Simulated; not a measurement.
# PaO2, PBEsol with spin-orbit coupling: a self-consistent calculation at fixed positions

Program: an electronic-structure code (development build), plane waves with its own PAW datasets. The cell matches entry 9009026 of the Crystallography Open Database, at 1.031 times its volume per atom.

## Input

Lengths are in Å, energies in eV and positions fractional. Keys for the starting density, mixing and convergence are left out.

```yaml
crystal:
  lattice:
    - [0.0, 2.780423, 2.780423]
    - [2.780423, 0.0, 2.780423]
    - [2.780423, 2.780423, 0.0]
  atoms:
    - { symbol: Pa, position: [0.0, 0.0, 0.0] }
    - { symbol: O, position: [0.25, 0.25, 0.25] }
    - { symbol: O, position: [0.75, 0.75, 0.75] }
kpoints:
  mp_grid: { grid: [6, 6, 6], shift: [0.0, 0.0, 0.0] }
magnetization:
  noncollinear: true
  spin_orbit: true
scf:
  occupations: { method: gaussian, width: 0.0139 }
hamiltonian:
  pseudopotentials: { kind: paw_fr }
  xc: pbesol
basis:
  ecutwfc: 420
```

## Result

- Free energy: -14671.3683 eV per cell, -4890.4561 eV per atom (its zero depends on the PAW datasets)
- Energy extrapolated to zero smearing: -14671.3679 eV per cell
- Valence electrons: 25
- k-points at the start of the run: 16
- Spin: spinor wavefunctions, with every site's spin moment under 0.01 μB

Electrons near each atom are the smooth valence density's integral over a sphere (radii in Å: Pa 1.40, O 0.95). The spheres may overlap, only waves up to 11 Å⁻¹ are summed, and the values aren't ionic charges.

| Atom | Electrons |
|---|---|
| Pa 1 | 9.69 |
| O 2 | 5.69 |
| O 3 | 5.69 |

Long-wave Fourier components of the smooth valence density, as its integral over the cell times exp(-iG·r), in electrons:

| h k l | d, Å | Re | Im |
|---|---|---|---|
| 0 0 1 | 3.211 | 5.32 | 0.00 |
| 0 1 0 | 3.211 | 5.32 | 0.00 |
| 1 0 0 | 3.211 | 5.32 | 0.00 |
| 1 1 1 | 3.211 | 5.32 | 0.00 |
| 0 1 1 | 2.780 | -4.40 | 0.00 |
| 1 0 1 | 2.780 | -4.40 | 0.00 |
| 1 1 0 | 2.780 | -4.40 | 0.00 |
| 0 1 -1 | 1.966 | 7.52 | 0.00 |
| 1 0 -1 | 1.966 | 7.52 | 0.00 |
| 1 1 2 | 1.966 | 7.52 | 0.00 |
| 1 2 1 | 1.966 | 7.52 | 0.00 |
| 1 -1 0 | 1.966 | 7.52 | 0.00 |
| 2 1 1 | 1.966 | 7.52 | 0.00 |
| 0 1 2 | 1.677 | 0.74 | 0.00 |

This state isn't known to be the ground state.
